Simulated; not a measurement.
# K2Au8Sn4, r2SCAN: a self-consistent calculation at fixed positions

Program: an electronic-structure code (development build), plane waves with its own PAW datasets. The cell is strained, with displaced atoms. It was generated, and needn't be a real material.

## Input

Lengths are in Å, energies in eV and positions fractional. Keys for the starting density, mixing and convergence are left out.

```yaml
crystal:
  lattice:
    - [-4.510994, 4.522775, 4.205142]
    - [4.527359, -4.528591, 4.229137]
    - [4.533129, 4.550726, -4.211433]
  atoms:
    - { symbol: K, position: [0.492632, 0.969471, 0.52395] }
    - { symbol: K, position: [0.016636, 0.496859, 0.491554] }
    - { symbol: Au, position: [0.175056, 0.217929, 0.28117] }
    - { symbol: Au, position: [0.730788, 0.056547, 0.008915] }
    - { symbol: Au, position: [0.941267, 0.972447, 0.717733] }
    - { symbol: Au, position: [0.98734, 0.741175, 0.942361] }
    - { symbol: Au, position: [0.726572, 0.44203, 0.033821] }
    - { symbol: Au, position: [0.269447, 0.241732, 0.705075] }
    - { symbol: Au, position: [0.427904, 0.713508, 0.008913] }
    - { symbol: Au, position: [0.548297, 0.56948, 0.295724] }
    - { symbol: Sn, position: [0.600748, 0.583237, 0.665216] }
    - { symbol: Sn, position: [0.424942, 0.110903, 0.004301] }
    - { symbol: Sn, position: [0.941232, 0.887831, 0.294757] }
    - { symbol: Sn, position: [0.113528, 0.401283, 0.992713] }
kpoints:
  mp_grid: { grid: [3, 3, 3], shift: [0.0, 0.0, 0.5] }
magnetization:
  spin_polarized: false
scf:
  occupations: { method: cold, width: 0.2142 }
  lower_state_search: "off"
hamiltonian:
  pseudopotentials: { kind: paw }
  xc: r2scan
basis:
  ecutwfc: 500
```

## Result

- Free energy: -132548.7851 eV per cell, -9467.7704 eV per atom (its zero depends on the PAW datasets)
- Energy extrapolated to zero smearing: -132548.7822 eV per cell
- Valence electrons: 226
- k-points at the start of the run: 14
- Spin: not polarised

Electrons near each atom are the smooth valence density's integral over a sphere (radii in Å: K 1.40, Au 1.40, Sn 1.40). The spheres may overlap, only waves up to 11 Å⁻¹ are summed, and the values aren't ionic charges.

| Atom | Electrons |
|---|---|
| K 1 | 7.84 |
| K 2 | 7.85 |
| Au 3 | 17.90 |
| Au 4 | 17.91 |
| Au 5 | 17.89 |
| Au 6 | 17.90 |
| Au 7 | 17.92 |
| Au 8 | 17.89 |
| Au 9 | 17.87 |
| Au 10 | 17.87 |
| Sn 11 | 12.23 |
| Sn 12 | 12.31 |
| Sn 13 | 12.27 |
| Sn 14 | 12.22 |

Long-wave Fourier components of the smooth valence density, as its integral over the cell times exp(-iG·r), in electrons:

| h k l | d, Å | Re | Im |
|---|---|---|---|
| 0 0 1 | 6.427 | 49.8 | 0.31 |
| 1 -1 0 | 6.396 | 52.6 | 2.62 |
| 0 1 0 | 6.185 | -1.09 | -1.55 |
| 0 1 -1 | 6.182 | -1.33 | -9.28 |
| 1 0 0 | 6.173 | 2.22 | 3.73 |
| 1 0 -1 | 6.161 | -5.28 | 5.95 |
| 1 -1 1 | 4.537 | -23.3 | -0.96 |
| 1 -1 -1 | 4.530 | -35.7 | -1.76 |
| 1 1 -1 | 4.217 | 25.3 | 18.9 |
| 0 1 1 | 3.663 | -1.99 | 15.7 |
| 1 0 1 | 3.662 | -0.97 | 19.9 |
| 0 1 -2 | 3.661 | 2.60 | 13.2 |
| 1 0 -2 | 3.655 | -21.6 | 1.01 |
| 1 -2 1 | 3.654 | -8.80 | 9.75 |

This state isn't known to be the ground state.
